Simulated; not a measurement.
# CaCuO2, PBE0: a self-consistent calculation at fixed positions

Program: an electronic-structure code (development build), plane waves with its own PAW datasets. The cell is strained, with displaced atoms. It was generated, and needn't be a real material.

## Input

Lengths are in Å, energies in eV and positions fractional. Keys for the starting density, mixing and convergence are left out.

```yaml
crystal:
  lattice:
    - [3.978378, -0.067303, 0.09158]
    - [-0.067303, 3.883224, -0.134981]
    - [0.075459, -0.11122, 3.163347]
  atoms:
    - { symbol: Ca, position: [0.491825, 0.507159, 0.469673] }
    - { symbol: Cu, position: [0.996791, 0.987716, 0.988383], spin: 1.0 }
    - { symbol: O, position: [0.00759, 0.492717, 0.986095] }
    - { symbol: O, position: [0.499873, 0.967603, 0.025513] }
kpoints:
  mp_grid: { grid: [5, 5, 6], shift: [0, 0, 0] }
magnetization:
  spin_polarized: true
scf:
  occupations: { method: fermi_dirac }
hamiltonian:
  pseudopotentials: { kind: paw }
  xc: pbe0
basis:
  ecutwfc: 420
```

## Result

- Free energy: -9578.4121 eV per cell, -2394.6030 eV per atom (its zero depends on the PAW datasets)
- Energy extrapolated to zero smearing: -9578.4099 eV per cell
- Valence electrons: 41
- k-points at the start of the run: 76
- Spin: collinear
- Total spin moment of the cell: about 0.0 μB

Electrons near each atom are the smooth valence density's integral over a sphere (radii in Å: Ca 1.40, Cu 1.40, O 0.95). The spheres may overlap, only waves up to 11 Å⁻¹ are summed, and the values aren't ionic charges. The spin moments are the program's own, from other spheres that don't overlap.

| Atom | Electrons | Spin moment, μB |
|---|---|---|
| Ca 1 | 8.57 | 0.00 |
| Cu 2 | 19.01 | 0.03 |
| O 3 | 5.68 | 0.01 |
| O 4 | 5.69 | 0.01 |

Long-wave Fourier components of the smooth valence density, as its integral over the cell times exp(-iG·r), in electrons:

| h k l | d, Å | Re | Im |
|---|---|---|---|
| 1 0 0 | 3.974 | 9.11 | -0.28 |
| 0 1 0 | 3.875 | 8.96 | 2.34 |
| 0 0 1 | 3.155 | 18.3 | -0.38 |
| 1 -1 0 | 2.819 | 10.7 | 1.02 |
| 1 1 0 | 2.731 | 10.6 | 0.52 |
| 0 1 -1 | 2.533 | 17.7 | 0.51 |
| 1 0 1 | 2.527 | 17.9 | 3.19 |
| 1 0 -1 | 2.418 | 17.5 | -2.45 |
| 0 1 1 | 2.368 | 17.1 | 2.24 |
| 1 -1 1 | 2.193 | 1.73 | 0.28 |
| 1 1 -1 | 2.083 | 1.92 | 0.13 |
| 1 1 1 | 2.047 | 1.65 | 0.84 |
| 1 -1 -1 | 2.022 | 1.79 | -0.47 |
| 2 0 0 | 1.987 | 20.9 | 0.55 |

This state isn't known to be the ground state.
